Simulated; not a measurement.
# O7B2Ag4Ge2, r2SCAN: a self-consistent calculation at fixed positions

Program: an electronic-structure code (development build), plane waves with its own PAW datasets. The cell is a crystal's, with a point defect. It was generated, and needn't be a real material.

## Input

Lengths are in Å, energies in eV and positions fractional. Keys for the starting density, mixing and convergence are left out.

```yaml
crystal:
  lattice:
    - [6.850184, -0.004135, 0.031399]
    - [-0.003255, 5.392017, -0.037249]
    - [0.046933, -0.036536, 5.257808]
  atoms:
    - { symbol: O, position: [0.265438, 0.779157, 0.316434] }
    - { symbol: O, position: [0.767005, 0.227251, 0.828475] }
    - { symbol: B, position: [0.010268, 0.201909, 0.019618] }
    - { symbol: B, position: [0.52373, 0.808479, 0.509082] }
    - { symbol: O, position: [0.230159, 0.354864, 0.912212] }
    - { symbol: O, position: [0.528009, 0.115871, 0.394368] }
    - { symbol: O, position: [0.045624, 0.89558, 0.887453] }
    - { symbol: Ag, position: [0.752044, 0.701232, 0.992799] }
    - { symbol: Ag, position: [0.24481, 0.294338, 0.498783] }
    - { symbol: Ge, position: [0.265494, 0.686151, 0.007208] }
    - { symbol: Ge, position: [0.773873, 0.334523, 0.486848] }
    - { symbol: O, position: [0.931, 0.159005, 0.329695] }
    - { symbol: O, position: [0.420998, 0.841132, 0.83384] }
    - { symbol: Ag, position: [0.509886, 0.212708, 0.014141] }
    - { symbol: Ag, position: [0.009373, 0.801348, 0.521858] }
kpoints:
  mp_grid: { grid: [3, 4, 4], shift: [0.0, 0.0, 0.5] }
magnetization:
  spin_polarized: false
scf:
  occupations: { method: fermi_dirac, width: 0.0199 }
  lower_state_search: "off"
hamiltonian:
  pseudopotentials: { kind: paw }
  xc: r2scan
basis:
  ecutwfc: 500
```

## Result

- Free energy: -43301.6743 eV per cell, -2886.7783 eV per atom (its zero depends on the PAW datasets)
- Energy extrapolated to zero smearing: -43301.6742 eV per cell
- Valence electrons: 152
- k-points at the start of the run: 24
- Spin: not polarised

Electrons near each atom are the smooth valence density's integral over a sphere (radii in Å: O 0.95, B 1.15, Ag 1.40, Ge 1.40). The spheres may overlap, only waves up to 11 Å⁻¹ are summed, and the values aren't ionic charges.

| Atom | Electrons |
|---|---|
| O 1 | 5.78 |
| O 2 | 5.66 |
| B 3 | 2.41 |
| B 4 | 2.26 |
| O 5 | 5.69 |
| O 6 | 5.66 |
| O 7 | 5.71 |
| Ag 8 | 17.85 |
| Ag 9 | 18.00 |
| Ge 10 | 14.89 |
| Ge 11 | 13.94 |
| O 12 | 5.86 |
| O 13 | 5.84 |
| Ag 14 | 18.38 |
| Ag 15 | 18.30 |

Long-wave Fourier components of the smooth valence density, as its integral over the cell times exp(-iG·r), in electrons:

| h k l | d, Å | Re | Im |
|---|---|---|---|
| 1 0 0 | 6.850 | 2.13 | -6.25 |
| 0 1 0 | 5.392 | 2.96 | -4.43 |
| 0 0 1 | 5.257 | 4.79 | 2.48 |
| 1 -1 0 | 4.239 | -3.02 | -19.9 |
| 1 1 0 | 4.234 | 3.75 | 20.8 |
| 1 0 1 | 4.198 | -26.7 | 8.56 |
| 1 0 -1 | 4.144 | -24.1 | 3.15 |
| 0 1 -1 | 3.790 | 2.11 | 18.1 |
| 0 1 1 | 3.738 | -7.47 | 16.5 |
| 2 0 0 | 3.425 | -17.1 | 4.63 |
| 1 -1 1 | 3.331 | -0.10 | 6.08 |
| 1 1 -1 | 3.302 | -3.39 | 4.85 |
| 1 1 1 | 3.294 | -4.09 | 0.85 |
| 1 -1 -1 | 3.269 | -1.73 | -2.98 |

This state isn't known to be the ground state.
